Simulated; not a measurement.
# Tl2AgSnI4, LDA: a self-consistent calculation at fixed positions

Program: an electronic-structure code (development build), plane waves with its own PAW datasets. The cell is a known structure type with other elements put in, at an estimated volume. It was generated, and needn't be a real material.

## Input

Lengths are in Å, energies in eV and positions fractional. Keys for the starting density, mixing and convergence are left out.

```yaml
crystal:
  lattice:
    - [-4.456323, 4.456323, 3.798249]
    - [4.456323, -4.456323, 3.798249]
    - [4.456323, 4.456323, -3.798249]
  atoms:
    - { symbol: Tl, position: [0.5, 0.0, 0.5] }
    - { symbol: Tl, position: [0.0, 0.5, 0.5] }
    - { symbol: Ag, position: [0.5, 0.5, 0.0] }
    - { symbol: Sn, position: [0.0, 0.0, 0.0] }
    - { symbol: I, position: [0.42321, 0.42321, 0.36514] }
    - { symbol: I, position: [0.57679, 0.94193, 0.0] }
    - { symbol: I, position: [0.05807, 0.05807, 0.63486] }
    - { symbol: I, position: [0.94193, 0.57679, 0.0] }
kpoints:
  mp_grid: { grid: [3, 3, 3], shift: [0.0, 0.0, 0.0] }
magnetization:
  spin_polarized: false
scf:
  occupations: { method: fermi_dirac }
  lower_state_search: "off"
hamiltonian:
  pseudopotentials: { kind: paw }
  xc: lda
basis:
  ecutwfc: 420
```

## Result

- Free energy: -65055.3036 eV per cell, -8131.9129 eV per atom (its zero depends on the PAW datasets)
- Energy extrapolated to zero smearing: -65055.2473 eV per cell
- Valence electrons: 127
- k-points at the start of the run: 6
- Spin: not polarised

Electrons near each atom are the smooth valence density's integral over a sphere (radii in Å: Tl 1.40, Ag 1.40, Sn 1.40, I 1.40). The spheres may overlap, only waves up to 11 Å⁻¹ are summed, and the values aren't ionic charges.

| Atom | Electrons |
|---|---|
| Tl 1 | 11.12 |
| Tl 2 | 11.12 |
| Ag 3 | 17.85 |
| Sn 4 | 12.14 |
| I 5 | 15.06 |
| I 6 | 15.06 |
| I 7 | 15.06 |
| I 8 | 15.06 |

Long-wave Fourier components of the smooth valence density, as its integral over the cell times exp(-iG·r), in electrons:

| h k l | d, Å | Re | Im |
|---|---|---|---|
| 0 0 1 | 6.302 | 17.2 | 0.00 |
| 1 -1 0 | 6.302 | 17.2 | 0.00 |
| 0 1 0 | 5.781 | -3.76 | 0.00 |
| 0 1 -1 | 5.781 | -3.76 | 0.00 |
| 1 0 0 | 5.781 | -3.76 | 0.00 |
| 1 0 -1 | 5.781 | -3.76 | 0.00 |
| 1 -1 1 | 4.456 | 10.2 | 0.00 |
| 1 -1 -1 | 4.456 | 10.2 | 0.00 |
| 1 1 -1 | 3.798 | -6.77 | 0.00 |
| 0 1 1 | 3.530 | -5.56 | 31.3 |
| 0 1 -2 | 3.530 | -5.56 | 31.3 |
| 1 0 1 | 3.530 | -5.56 | 31.3 |
| 1 0 -2 | 3.530 | -5.56 | 31.3 |
| 1 -2 0 | 3.530 | -5.56 | 31.3 |

This state isn't known to be the ground state.
